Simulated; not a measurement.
# EuF, PBE +U: a self-consistent calculation at fixed positions

Program: an electronic-structure code (development build), plane waves with its own PAW datasets. The cell is a known structure type with other elements put in, then strained and with its atoms displaced. It was generated, and needn't be a real material.

## Input

Lengths are in Å, energies in eV and positions fractional. Keys for the starting density, mixing and convergence are left out.

```yaml
crystal:
  lattice:
    - [-0.037902, 2.640554, 2.666604]
    - [2.687489, -0.033339, 2.662042]
    - [2.668851, 2.617353, -0.014701]
  atoms:
    - { symbol: Eu, position: [0.00817, 0.971896, 0.025709] }
    - { symbol: F, position: [0.493187, 0.493664, 0.494511] }
kpoints:
  mp_grid: { grid: [6, 6, 6], shift: [0.5, 0.5, 0.0] }
magnetization:
  spin_polarized: true
scf:
  occupations: { method: cold, width: 0.1469 }
hamiltonian:
  pseudopotentials: { kind: paw }
  xc: pbe
  hubbard:
    projectors: all-electron-ortho-atomic
    sites: [{ species: Eu, l: f, u_eff: 4.08 }]
basis:
  ecutwfc: 420
```

## Result

- Free energy: -9576.6267 eV per cell, -4788.3134 eV per atom (its zero depends on the PAW datasets)
- Energy extrapolated to zero smearing: -9576.6261 eV per cell
- Valence electrons: 24
- k-points at the start of the run: 108
- Spin: collinear
- Total spin moment of the cell: about 7.9 μB

Electrons near each atom are the smooth valence density's integral over a sphere (radii in Å: Eu 1.40, F 0.96). The spheres may overlap, only waves up to 11 Å⁻¹ are summed, and the values aren't ionic charges. The spin moments are the program's own, from other spheres that don't overlap.

| Atom | Electrons | Spin moment, μB |
|---|---|---|
| Eu 1 | 14.93 | 6.89 |
| F 2 | 6.69 | 0.07 |

Eigenvalues of the Hubbard occupation matrices (spin up; spin down):

- Eu 1 4f: 0.99 0.99 0.99 0.99 0.99 0.99 0.99; 0.00 0.00 0.00 0.00 0.00 0.00 0.00

Long-wave Fourier components of the smooth valence density, as its integral over the cell times exp(-iG·r), in electrons:

| h k l | d, Å | Re | Im |
|---|---|---|---|
| 1 0 0 | 3.109 | 4.55 | -0.76 |
| 0 1 0 | 3.103 | 4.40 | 1.56 |
| 0 0 1 | 3.074 | 4.36 | -1.81 |
| 1 1 1 | 3.051 | 4.47 | -1.01 |
| 0 1 1 | 2.697 | 14.0 | 0.52 |
| 1 1 0 | 2.672 | 13.8 | 1.52 |
| 1 0 1 | 2.645 | 13.6 | -1.44 |
| 1 -1 0 | 1.909 | 9.25 | -1.25 |
| 1 0 -1 | 1.905 | 9.34 | 0.65 |
| 1 2 1 | 1.891 | 9.16 | 1.36 |
| 0 1 -1 | 1.883 | 8.88 | 1.83 |
| 2 1 1 | 1.876 | 9.07 | 0.12 |
| 1 1 2 | 1.869 | 8.94 | -0.50 |
| 1 -1 -1 | 1.634 | 1.04 | -0.17 |

This state isn't known to be the ground state.
